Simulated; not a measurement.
# Co, revPBE: a self-consistent calculation at fixed positions

Program: an electronic-structure code (development build), plane waves with its own PAW datasets. The system is an isolated atom, molecule or cluster in a periodic box.

## Input

Lengths are in Å, energies in eV and positions fractional. Keys for the starting density, mixing and convergence are left out.

```yaml
crystal:
  lattice:
    - [11.017045, 0.0, 0.0]
    - [0.0, 10.364849, 0.0]
    - [0.0, 0.0, 10.404182]
  atoms:
    - { symbol: Co, position: [0.323634, 0.704027, 0.560103] }
kpoints:
  mp_grid: { grid: [1, 1, 1], shift: [0.0, 0.0, 0.0] }
magnetization:
  spin_polarized: false
scf:
  occupations: { method: cold, width: 0.0712 }
  lower_state_search: "off"
hamiltonian:
  pseudopotentials: { kind: paw }
  xc: revpbe
basis:
  ecutwfc: 420
```

## Result

- Free energy: -5123.0380 eV per cell, -5123.0380 eV per atom (its zero depends on the PAW datasets)
- Energy extrapolated to zero smearing: -5123.0149 eV per cell
- Valence electrons: 17
- k-points at the start of the run: 1
- Spin: not polarised

Electrons near each atom are the smooth valence density's integral over a sphere (radii in Å: Co 1.39). The spheres may overlap, only waves up to 11 Å⁻¹ are summed, and the values aren't ionic charges.

| Atom | Electrons |
|---|---|
| Co 1 | 15.77 |

Long-wave Fourier components of the smooth valence density, as its integral over the cell times exp(-iG·r), in electrons:

| h k l | d, Å | Re | Im |
|---|---|---|---|
| 1 0 0 | 11.017 | -7.37 | -14.8 |
| 0 0 1 | 10.404 | -15.3 | 6.07 |
| 0 1 0 | 10.365 | -4.68 | 15.8 |
| 1 0 1 | 7.564 | 11.9 | 10.7 |
| 1 0 -1 | 7.564 | 1.36 | 16.0 |
| 1 1 0 | 7.549 | 15.8 | -2.77 |
| 1 -1 0 | 7.549 | -11.7 | 10.9 |
| 0 1 1 | 7.343 | -1.41 | -15.9 |
| 0 1 -1 | 7.343 | 9.86 | -12.5 |
| 1 1 1 | 6.110 | -13.2 | 8.14 |
| 1 1 -1 | 6.110 | -15.2 | -3.15 |
| 1 -1 1 | 6.110 | 6.65 | -14.1 |
| 1 -1 -1 | 6.110 | 14.5 | -5.68 |
| 2 0 0 | 5.508 | -9.18 | 12.2 |

This state isn't known to be the ground state.
